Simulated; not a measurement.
# Ni4Cl4O4H4, PBE: a self-consistent calculation at fixed positions

Program: an electronic-structure code (development build), plane waves with its own PAW datasets. The cell is a known structure type with other elements put in, at an estimated volume. It was generated, and needn't be a real material.

## Input

Lengths are in Å, energies in eV and positions fractional. Keys for the starting density, mixing and convergence are left out.

```yaml
crystal:
  lattice:
    - [0.0, 5.85682595, 0.0]
    - [3.38144273, 0.0, 0.0]
    - [0.0, 0.0, 9.48836516]
  atoms:
    - { symbol: Ni, position: [0.33335, 0.99995, 0.0] }
    - { symbol: Ni, position: [0.83335, 0.49995, 0.0] }
    - { symbol: Ni, position: [0.16665, 0.49995, 0.5] }
    - { symbol: Ni, position: [0.66665, 0.99995, 0.5] }
    - { symbol: Cl, position: [0.33335, 0.99995, 0.337] }
    - { symbol: Cl, position: [0.83335, 0.49995, 0.337] }
    - { symbol: Cl, position: [0.16665, 0.49995, 0.837] }
    - { symbol: Cl, position: [0.66665, 0.99995, 0.837] }
    - { symbol: O, position: [0.0, 0.0, 0.1] }
    - { symbol: O, position: [0.5, 0.5, 0.1] }
    - { symbol: O, position: [0.0, 0.0, 0.6] }
    - { symbol: O, position: [0.5, 0.5, 0.6] }
    - { symbol: H, position: [0.0, 0.0, 0.0] }
    - { symbol: H, position: [0.5, 0.5, 0.0] }
    - { symbol: H, position: [0.0, 0.0, 0.5] }
    - { symbol: H, position: [0.5, 0.5, 0.5] }
kpoints:
  mp_grid: { grid: [3, 5, 2], shift: [0.5, 0.5, 0.5] }
magnetization:
  spin_polarized: true
scf:
  occupations: { method: fermi_dirac }
hamiltonian:
  pseudopotentials: { kind: paw }
  xc: pbe
basis:
  ecutwfc: 420
```

## Result

- Free energy: -30005.7780 eV per cell, -1875.3611 eV per atom (its zero depends on the PAW datasets)
- Energy extrapolated to zero smearing: -30005.7730 eV per cell
- Valence electrons: 128
- k-points at the start of the run: 15 (the crystal's symmetry wasn't imposed)
- Spin: collinear
- Total spin moment of the cell: about 0.0 μB

Electrons near each atom are the smooth valence density's integral over a sphere (radii in Å: Ni 1.38, Cl 1.28, O 0.95, H 0.66). The spheres may overlap, only waves up to 11 Å⁻¹ are summed, and the values aren't ionic charges. The spin moments are the program's own, from other spheres that don't overlap.

| Atom | Electrons | Spin moment, μB |
|---|---|---|
| Ni 1 | 17.29 | 1.42 |
| Ni 2 | 17.29 | -1.42 |
| Ni 3 | 17.29 | -1.42 |
| Ni 4 | 17.29 | 1.42 |
| Cl 5 | 6.22 | -0.07 |
| Cl 6 | 6.22 | 0.07 |
| Cl 7 | 6.22 | 0.07 |
| Cl 8 | 6.22 | -0.07 |
| O 9 | 5.78 | -0.03 |
| O 10 | 5.78 | 0.03 |
| O 11 | 5.78 | -0.03 |
| O 12 | 5.78 | 0.03 |
| H 13 | 1.18 | 0.00 |
| H 14 | 1.18 | 0.00 |
| H 15 | 1.18 | 0.00 |
| H 16 | 1.18 | 0.00 |

Long-wave Fourier components of the smooth valence density, as the integral over the cell of the density times exp(-iG·r), in electrons:

| h k l | d, Å | Re | Im |
|---|---|---|---|
| 0 0 2 | 4.744 | 62.7 | -1.66 |
| 1 1 0 | 2.928 | -13.8 | -0.01 |
| 1 -1 0 | 2.928 | -13.8 | 0.01 |
| 2 0 0 | 2.928 | -13.7 | 0.00 |
| 1 1 1 | 2.798 | -9.15 | -39.4 |
| 1 1 -1 | 2.798 | 9.17 | -39.4 |
| 1 -1 1 | 2.798 | -9.17 | -39.4 |
| 1 -1 -1 | 2.798 | 9.15 | -39.4 |
| 2 0 1 | 2.798 | 9.16 | 39.4 |
| 2 0 -1 | 2.798 | -9.15 | 39.4 |
| 1 1 2 | 2.492 | -15.5 | -19.3 |
| 1 1 -2 | 2.492 | -15.6 | 19.3 |
| 1 -1 2 | 2.492 | -15.6 | -19.3 |
| 1 -1 -2 | 2.492 | -15.5 | 19.3 |

This state isn't known to be the ground state.
